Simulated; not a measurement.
# Sn4Nb10Si2, r2SCAN: a self-consistent calculation at fixed positions

Program: an electronic-structure code (development build), plane waves with its own PAW datasets. The cell is strained, with displaced atoms. It was generated, and needn't be a real material.

## Input

Lengths are in Å, energies in eV and positions fractional. Keys for the starting density, mixing and convergence are left out.

```yaml
crystal:
  lattice:
    - [0.108297, -0.048437, 5.135672]
    - [5.400553, -5.439201, 2.728612]
    - [5.228687, 5.375632, -2.506432]
  atoms:
    - { symbol: Sn, position: [0.649204, 0.511124, 0.838803] }
    - { symbol: Sn, position: [0.179368, 0.165152, 0.492456] }
    - { symbol: Sn, position: [0.319393, 0.503693, 0.165038] }
    - { symbol: Sn, position: [0.847684, 0.829113, 0.501017] }
    - { symbol: Nb, position: [0.219167, 0.842264, 0.283021] }
    - { symbol: Nb, position: [0.054552, 0.712964, 0.8507] }
    - { symbol: Nb, position: [0.783305, 0.134153, 0.739365] }
    - { symbol: Nb, position: [0.925355, 0.285733, 0.15364] }
    - { symbol: Nb, position: [0.291103, 0.268726, 0.849495] }
    - { symbol: Nb, position: [0.44361, 0.857052, 0.713341] }
    - { symbol: Nb, position: [0.714022, 0.718057, 0.163173] }
    - { symbol: Nb, position: [0.562764, 0.144353, 0.269667] }
    - { symbol: Nb, position: [0.761133, 0.496663, 0.495128] }
    - { symbol: Nb, position: [0.24045, 0.505762, 0.499256] }
    - { symbol: Si, position: [0.24159, 0.995672, 0.992566] }
    - { symbol: Si, position: [0.744088, 0.001508, 0.999528] }
kpoints:
  mp_grid: { grid: [4, 3, 3], shift: [0.5, 0.5, 0.0] }
magnetization:
  spin_polarized: false
scf:
  occupations: { method: fermi_dirac, width: 0.0381 }
  lower_state_search: "off"
hamiltonian:
  pseudopotentials: { kind: paw }
  xc: r2scan
basis:
  ecutwfc: 500
```

## Result

- Free energy: -71073.9844 eV per cell, -4442.1240 eV per atom (its zero depends on the PAW datasets)
- Energy extrapolated to zero smearing: -71073.9616 eV per cell
- Valence electrons: 194
- k-points at the start of the run: 18
- Spin: not polarised

Electrons near each atom are the smooth valence density's integral over a sphere (radii in Å: Sn 1.40, Nb 1.40, Si 1.40). The spheres may overlap, only waves up to 11 Å⁻¹ are summed, and the values aren't ionic charges.

| Atom | Electrons |
|---|---|
| Sn 1 | 12.56 |
| Sn 2 | 12.63 |
| Sn 3 | 12.64 |
| Sn 4 | 12.68 |
| Nb 5 | 11.34 |
| Nb 6 | 11.32 |
| Nb 7 | 11.40 |
| Nb 8 | 11.31 |
| Nb 9 | 11.34 |
| Nb 10 | 11.32 |
| Nb 11 | 11.36 |
| Nb 12 | 11.32 |
| Nb 13 | 11.51 |
| Nb 14 | 11.57 |
| Si 15 | 3.78 |
| Si 16 | 3.88 |

Long-wave Fourier components of the smooth valence density, as its integral over the cell times exp(-iG·r), in electrons:

| h k l | d, Å | Re | Im |
|---|---|---|---|
| 0 1 0 | 7.604 | -9.91 | 2.44 |
| 0 0 1 | 7.518 | -9.74 | -1.61 |
| 0 1 -1 | 5.382 | -5.21 | -4.95 |
| 0 1 1 | 5.311 | -5.60 | 0.03 |
| 1 1 0 | 4.698 | -3.57 | 2.41 |
| 1 1 -1 | 4.665 | 4.43 | 1.67 |
| 1 0 0 | 4.600 | 0.17 | -0.48 |
| 1 0 -1 | 4.547 | -1.51 | 3.57 |
| 0 2 0 | 3.802 | -9.73 | -4.53 |
| 0 0 2 | 3.759 | -13.1 | 3.09 |
| 1 2 0 | 3.582 | -11.3 | 2.06 |
| 1 2 -1 | 3.578 | 10.6 | -0.93 |
| 1 1 1 | 3.534 | 10.5 | 0.46 |
| 1 0 1 | 3.502 | -12.2 | 0.66 |

This state isn't known to be the ground state.
